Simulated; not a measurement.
# Pb2O6Rb4, PBE: a self-consistent calculation at fixed positions

Program: an electronic-structure code (development build), plane waves with its own PAW datasets. The cell matches entry 1527545 of the Crystallography Open Database, at 1.034 times its volume per atom.

## Input

Lengths are in Å, energies in eV and positions fractional. Keys for the starting density, mixing and convergence are left out.

```yaml
crystal:
  lattice:
    - [5.479594, 3.788898, 0.0]
    - [5.479594, -3.788898, 0.0]
    - [0.0, 0.0, -6.078214]
  atoms:
    - { symbol: Pb, position: [0.0924, 0.9076, 0.75] }
    - { symbol: Pb, position: [0.9076, 0.0924, 0.25] }
    - { symbol: O, position: [0.123, 0.123, 0.0] }
    - { symbol: O, position: [0.877, 0.877, 0.5] }
    - { symbol: O, position: [0.877, 0.877, 0.0] }
    - { symbol: O, position: [0.123, 0.123, 0.5] }
    - { symbol: O, position: [0.39, 0.61, 0.81] }
    - { symbol: O, position: [0.61, 0.39, 0.31] }
    - { symbol: Rb, position: [0.4818, 0.1938, 0.75] }
    - { symbol: Rb, position: [0.5182, 0.8062, 0.25] }
    - { symbol: Rb, position: [0.8062, 0.5182, 0.75] }
    - { symbol: Rb, position: [0.1938, 0.4818, 0.25] }
kpoints:
  mp_grid: { grid: [3, 3, 3], shift: [0.5, 0.5, 0.5] }
magnetization:
  spin_polarized: false
scf:
  occupations: { method: fermi_dirac }
  lower_state_search: "off"
hamiltonian:
  pseudopotentials: { kind: paw }
  xc: pbe
basis:
  ecutwfc: 420
```

## Result

- Free energy: -40285.2967 eV per cell, -3357.1081 eV per atom (its zero depends on the PAW datasets)
- Energy extrapolated to zero smearing: -40285.2952 eV per cell
- Valence electrons: 100
- k-points at the start of the run: 8
- Spin: not polarised

Electrons near each atom are the smooth valence density's integral over a sphere (radii in Å: Pb 1.40, O 0.95, Rb 1.40). The spheres may overlap, only waves up to 11 Å⁻¹ are summed, and the values aren't ionic charges.

| Atom | Electrons |
|---|---|
| Pb 1 | 12.19 |
| Pb 2 | 12.19 |
| O 3 | 5.61 |
| O 4 | 5.61 |
| O 5 | 5.61 |
| O 6 | 5.61 |
| O 7 | 5.48 |
| O 8 | 5.48 |
| Rb 9 | 7.48 |
| Rb 10 | 7.48 |
| Rb 11 | 7.48 |
| Rb 12 | 7.48 |

Long-wave Fourier components of the smooth valence density, as the integral over the cell of the density times exp(-iG·r), in electrons:

| h k l | d, Å | Re | Im |
|---|---|---|---|
| 0 1 0 | 6.233 | 17.6 | 0.00 |
| 1 0 0 | 6.233 | 17.6 | 0.00 |
| 1 1 0 | 5.480 | 21.9 | 0.00 |
| 0 1 1 | 4.352 | -7.51 | 2.62 |
| 0 1 -1 | 4.352 | 7.51 | 2.62 |
| 1 0 1 | 4.352 | 7.51 | -2.62 |
| 1 0 -1 | 4.352 | -7.51 | -2.62 |
| 1 -1 0 | 3.789 | 24.7 | 0.00 |
| 1 2 0 | 3.291 | 4.39 | 0.00 |
| 2 1 0 | 3.291 | 4.39 | 0.00 |
| 1 -1 1 | 3.215 | 23.4 | 3.52 |
| 1 -1 -1 | 3.215 | -23.4 | 3.52 |
| 0 2 0 | 3.116 | 10.2 | 0.00 |
| 2 0 0 | 3.116 | 10.2 | 0.00 |

This state isn't known to be the ground state.
